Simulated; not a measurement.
# V2LuO3, PBEsol with spin-orbit coupling: a self-consistent calculation at fixed positions

Program: an electronic-structure code (development build), plane waves with its own PAW datasets. The cell is a known structure type with other elements put in, at an estimated volume. It was generated, and needn't be a real material.

## Input

Lengths are in Å, energies in eV and positions fractional. Keys for the starting density, mixing and convergence are left out.

```yaml
crystal:
  lattice:
    - [2.75288596, 4.76813726, 0.0]
    - [-2.75288596, 4.76813726, 0.0]
    - [0.0, 0.0, 3.70224653]
  atoms:
    - { symbol: V, position: [0.3333, 0.3334, 0.5], spin: 2, spin_axis: [-0.29717, -0.09162, -0.95042] }
    - { symbol: V, position: [0.6666, 0.6667, 0.5], spin: 2, spin_axis: [-0.29717, -0.09162, -0.95042] }
    - { symbol: Lu, position: [0.0, 0.0, 0.0] }
    - { symbol: O, position: [0.5, 0.5, 0.0] }
    - { symbol: O, position: [0.5, 0.0, 0.0] }
    - { symbol: O, position: [0.0, 0.5, 0.0] }
kpoints:
  mp_grid: { grid: [4, 4, 5], shift: [0.0, 0.0, 0.5] }
magnetization:
  noncollinear: true
  spin_orbit: true
scf:
  occupations: { method: fermi_dirac, width: 0.0307 }
hamiltonian:
  pseudopotentials: { kind: paw_fr }
  xc: pbesol
basis:
  ecutwfc: 420
```

## Result

- Free energy: -22080.2115 eV per cell, -3680.0352 eV per atom (its zero depends on the PAW datasets)
- Energy extrapolated to zero smearing: -22080.2060 eV per cell
- Valence electrons: 69
- k-points at the start of the run: 80
- Spin: spinor wavefunctions
- Total spin moment of the cell: about (0.0, 0.0, 0.0) μB

Electrons near each atom are the smooth valence density's integral over a sphere (radii in Å: V 1.40, Lu 1.40, O 0.95). The spheres may overlap, only waves up to 11 Å⁻¹ are summed, and the values aren't ionic charges. The spin moments are the program's own, under a smooth weight round each atom that overlaps its neighbours', so an atom can show some of a neighbour's spin and they needn't add up to the total.

| Atom | Electrons | Spin moment (x, y, z), μB |
|---|---|---|
| V 1 | 11.56 | 1.93, 0.60, -0.01 |
| V 2 | 11.56 | -1.93, -0.60, 0.00 |
| Lu 3 | 22.56 | 0.00, 0.00, 0.00 |
| O 4 | 5.47 | 0.00, 0.00, 0.00 |
| O 5 | 5.47 | 0.00, 0.00, 0.00 |
| O 6 | 5.47 | 0.00, 0.00, 0.00 |

Long-wave Fourier components of the smooth valence density, as its integral over the cell times exp(-iG·r), in electrons:

| h k l | d, Å | Re | Im |
|---|---|---|---|
| 0 1 0 | 4.768 | 4.96 | 0.00 |
| 1 0 0 | 4.768 | 4.96 | 0.00 |
| 1 1 0 | 4.768 | 4.97 | 0.00 |
| 0 0 1 | 3.702 | 15.1 | 0.00 |
| 0 1 1 | 2.924 | 20.5 | 0.00 |
| 0 1 -1 | 2.924 | 20.5 | 0.00 |
| 1 0 1 | 2.924 | 20.5 | 0.00 |
| 1 0 -1 | 2.924 | 20.5 | 0.00 |
| 1 1 1 | 2.924 | 20.5 | 0.00 |
| 1 1 -1 | 2.924 | 20.5 | 0.00 |
| 1 -1 0 | 2.753 | 27.5 | 0.01 |
| 1 2 0 | 2.753 | 27.5 | 0.00 |
| 2 1 0 | 2.753 | 27.5 | 0.00 |
| 0 2 0 | 2.384 | 18.8 | 0.00 |

This state isn't known to be the ground state.
